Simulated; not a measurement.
# La2O6Mn2, PBE: a self-consistent calculation at fixed positions

Program: an electronic-structure code (development build), plane waves with its own PAW datasets. The cell is strained, with displaced atoms. It was generated, and needn't be a real material.

## Input

Lengths are in Å, energies in eV and positions fractional. Keys for the starting density, mixing and convergence are left out.

```yaml
crystal:
  lattice:
    - [3.802858, 0.013061, -3.802064]
    - [0.010956, 3.858471, -0.002104]
    - [3.837939, 0.008852, 3.837145]
  atoms:
    - { symbol: La, position: [0.986711, 0.030282, 0.999931] }
    - { symbol: La, position: [0.514183, 0.028984, 0.500972] }
    - { symbol: O, position: [0.214252, 0.485934, 0.24852] }
    - { symbol: O, position: [0.743941, 0.482083, 0.760793] }
    - { symbol: O, position: [0.27358, 0.469083, 0.731954] }
    - { symbol: O, position: [0.766143, 0.520291, 0.242758] }
    - { symbol: O, position: [0.002471, 0.016354, 0.515809] }
    - { symbol: O, position: [0.519571, 0.017824, 0.002427] }
    - { symbol: Mn, position: [0.99108, 0.499079, 0.497905] }
    - { symbol: Mn, position: [0.512915, 0.514036, 0.005874] }
kpoints:
  mp_grid: { grid: [4, 5, 4], shift: [0.0, 0.0, 0.0] }
magnetization:
  spin_polarized: false
scf:
  occupations: { method: fermi_dirac }
  lower_state_search: "off"
hamiltonian:
  pseudopotentials: { kind: paw }
  xc: pbe
basis:
  ecutwfc: 420
```

## Result

- Free energy: -23710.9261 eV per cell, -2371.0926 eV per atom (its zero depends on the PAW datasets)
- Energy extrapolated to zero smearing: -23710.7292 eV per cell
- Valence electrons: 88
- k-points at the start of the run: 42
- Spin: not polarised

Electrons near each atom are the smooth valence density's integral over a sphere (radii in Å: La 1.40, O 0.95, Mn 1.40). The spheres may overlap, only waves up to 11 Å⁻¹ are summed, and the values aren't ionic charges.

| Atom | Electrons |
|---|---|
| La 1 | 8.20 |
| La 2 | 8.17 |
| O 3 | 5.73 |
| O 4 | 5.77 |
| O 5 | 5.69 |
| O 6 | 5.78 |
| O 7 | 5.73 |
| O 8 | 5.73 |
| Mn 9 | 16.12 |
| Mn 10 | 15.87 |

Long-wave Fourier components of the smooth valence density, as its integral over the cell times exp(-iG·r), in electrons:

| h k l | d, Å | Re | Im |
|---|---|---|---|
| 0 0 1 | 5.427 | 0.08 | -0.16 |
| 1 0 0 | 5.377 | 0.84 | 3.84 |
| 0 1 0 | 3.858 | -22.2 | -3.64 |
| 1 0 1 | 3.820 | -21.9 | 0.30 |
| 1 0 -1 | 3.820 | -22.1 | 3.81 |
| 0 1 1 | 3.150 | 1.69 | 2.05 |
| 1 1 0 | 3.142 | -1.88 | -1.23 |
| 0 1 -1 | 3.140 | -1.66 | -0.04 |
| 1 -1 0 | 3.128 | 0.58 | 0.50 |
| 1 1 1 | 2.723 | 17.4 | 1.19 |
| 1 1 -1 | 2.716 | 17.6 | -4.67 |
| 0 0 2 | 2.713 | 17.7 | -2.33 |
| 1 -1 -1 | 2.713 | 17.2 | -1.19 |
| 1 -1 1 | 2.707 | 17.5 | 2.37 |

This state isn't known to be the ground state.
